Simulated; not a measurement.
# Zn2Ca4N3, r2SCAN: a self-consistent calculation at fixed positions

Program: an electronic-structure code (development build), plane waves with its own PAW datasets. The cell is a crystal's, with a point defect. It was generated, and needn't be a real material.

## Input

Lengths are in Å, energies in eV and positions fractional. Keys for the starting density, mixing and convergence are left out.

```yaml
crystal:
  lattice:
    - [0.107638, 7.155843, -0.079311]
    - [3.601887, 0.053819, -0.015996]
    - [1.856105, 1.885909, -6.382146]
  atoms:
    - { symbol: Zn, position: [0.960267, 0.019699, 0.019929] }
    - { symbol: Zn, position: [0.495574, 0.004478, 0.003679] }
    - { symbol: Ca, position: [0.151018, 0.354125, 0.309695] }
    - { symbol: Ca, position: [0.65448, 0.280455, 0.34048] }
    - { symbol: Ca, position: [0.321006, 0.648154, 0.663635] }
    - { symbol: Ca, position: [0.839952, 0.662955, 0.668385] }
    - { symbol: "N", position: [0.074013, 0.099122, 0.707234] }
    - { symbol: "N", position: [0.57477, 0.10744, 0.685213] }
    - { symbol: "N", position: [0.922717, 0.827038, 0.290017] }
kpoints:
  mp_grid: { grid: [3, 5, 3], shift: [0.0, 0.0, 0.5] }
magnetization:
  spin_polarized: false
scf:
  occupations: { method: fermi_dirac, width: 0.0339 }
  lower_state_search: "off"
hamiltonian:
  pseudopotentials: { kind: paw }
  xc: r2scan
basis:
  ecutwfc: 500
```

## Result

- Free energy: -15097.9518 eV per cell, -1677.5502 eV per atom (its zero depends on the PAW datasets)
- Energy extrapolated to zero smearing: -15097.9413 eV per cell
- Valence electrons: 79
- k-points at the start of the run: 23
- Spin: not polarised

Electrons near each atom are the smooth valence density's integral over a sphere (radii in Å: Zn 1.40, Ca 1.40, N 1.02). The spheres may overlap, only waves up to 11 Å⁻¹ are summed, and the values aren't ionic charges.

| Atom | Electrons |
|---|---|
| Zn 1 | 11.91 |
| Zn 2 | 11.22 |
| Ca 3 | 8.56 |
| Ca 4 | 8.64 |
| Ca 5 | 8.53 |
| Ca 6 | 8.58 |
| N 7 | 4.75 |
| N 8 | 4.77 |
| N 9 | 4.93 |

Long-wave Fourier components of the smooth valence density, as its integral over the cell times exp(-iG·r), in electrons:

| h k l | d, Å | Re | Im |
|---|---|---|---|
| 1 0 0 | 6.846 | 4.87 | 4.37 |
| 0 0 1 | 6.353 | 1.21 | 2.43 |
| 1 0 1 | 5.525 | 1.67 | -3.87 |
| 1 0 -1 | 4.101 | -2.77 | 4.74 |
| 0 1 1 | 3.472 | 9.91 | 0.54 |
| 2 0 1 | 3.462 | 10.3 | 5.23 |
| 0 1 0 | 3.457 | 14.1 | -3.39 |
| 2 0 0 | 3.423 | 13.0 | 0.57 |
| 1 0 2 | 3.266 | -7.29 | 1.82 |
| 1 1 1 | 3.236 | 4.11 | -2.27 |
| 0 0 2 | 3.176 | -4.90 | -6.67 |
| 1 -1 0 | 3.155 | -0.13 | 1.68 |
| 1 1 0 | 3.021 | -0.46 | 8.26 |
| 1 -1 -1 | 2.973 | 0.38 | 4.82 |

This state isn't known to be the ground state.
